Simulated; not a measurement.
# Sb2Na6, r2SCAN: a self-consistent calculation at fixed positions

Program: an electronic-structure code (development build), plane waves with its own PAW datasets. The cell is a known structure type with other elements put in, at an estimated volume. It was generated, and needn't be a real material.

## Input

Lengths are in Å, energies in eV and positions fractional. Keys for the starting density, mixing and convergence are left out.

```yaml
crystal:
  lattice:
    - [5.401784, 0.0, 0.0]
    - [-2.700892, 4.678086, 0.0]
    - [0.0, 0.0, 9.573095]
  atoms:
    - { symbol: Sb, position: [0.3333, 0.6667, 0.25] }
    - { symbol: Sb, position: [0.6666, 0.3333, 0.75] }
    - { symbol: Na, position: [0.0, 0.0, 0.25] }
    - { symbol: Na, position: [0.0, 0.0, 0.75] }
    - { symbol: Na, position: [0.3333, 0.6667, 0.583] }
    - { symbol: Na, position: [0.6666, 0.3333, 0.083] }
    - { symbol: Na, position: [0.3333, 0.6667, 0.917] }
    - { symbol: Na, position: [0.6667, 0.3334, 0.417] }
kpoints:
  mp_grid: { grid: [4, 4, 2], shift: [0.0, 0.0, 0.5] }
magnetization:
  spin_polarized: false
scf:
  occupations: { method: fermi_dirac }
  lower_state_search: "off"
hamiltonian:
  pseudopotentials: { kind: paw }
  xc: r2scan
basis:
  ecutwfc: 500
```

## Result

- Free energy: -21934.4985 eV per cell, -2741.8123 eV per atom (its zero depends on the PAW datasets)
- Energy extrapolated to zero smearing: -21934.4983 eV per cell
- Valence electrons: 84
- k-points at the start of the run: 16
- Spin: not polarised

Electrons near each atom are the smooth valence density's integral over a sphere (radii in Å: Sb 1.40, Na 1.40). The spheres may overlap, only waves up to 11 Å⁻¹ are summed, and the values aren't ionic charges.

| Atom | Electrons |
|---|---|
| Sb 1 | 13.14 |
| Sb 2 | 13.14 |
| Na 3 | 8.27 |
| Na 4 | 8.27 |
| Na 5 | 8.22 |
| Na 6 | 8.22 |
| Na 7 | 8.22 |
| Na 8 | 8.22 |

Long-wave Fourier components of the smooth valence density, as its integral over the cell times exp(-iG·r), in electrons:

| h k l | d, Å | Re | Im |
|---|---|---|---|
| 0 0 2 | 4.787 | -24.2 | 0.00 |
| 0 1 0 | 4.678 | -12.1 | 0.00 |
| 1 0 0 | 4.678 | -12.1 | -0.01 |
| 1 -1 0 | 4.678 | -12.1 | -0.01 |
| 0 1 1 | 4.203 | 6.83 | 0.00 |
| 0 1 -1 | 4.203 | -6.83 | 0.00 |
| 1 0 1 | 4.203 | -6.83 | -0.01 |
| 1 0 -1 | 4.203 | 6.82 | 0.00 |
| 1 -1 1 | 4.203 | 6.83 | 0.00 |
| 1 -1 -1 | 4.203 | -6.83 | 0.00 |
| 0 1 2 | 3.346 | -11.2 | 0.00 |
| 0 1 -2 | 3.346 | -11.2 | 0.00 |
| 1 0 2 | 3.346 | -11.2 | 0.01 |
| 1 0 -2 | 3.346 | -11.2 | 0.00 |

This state isn't known to be the ground state.
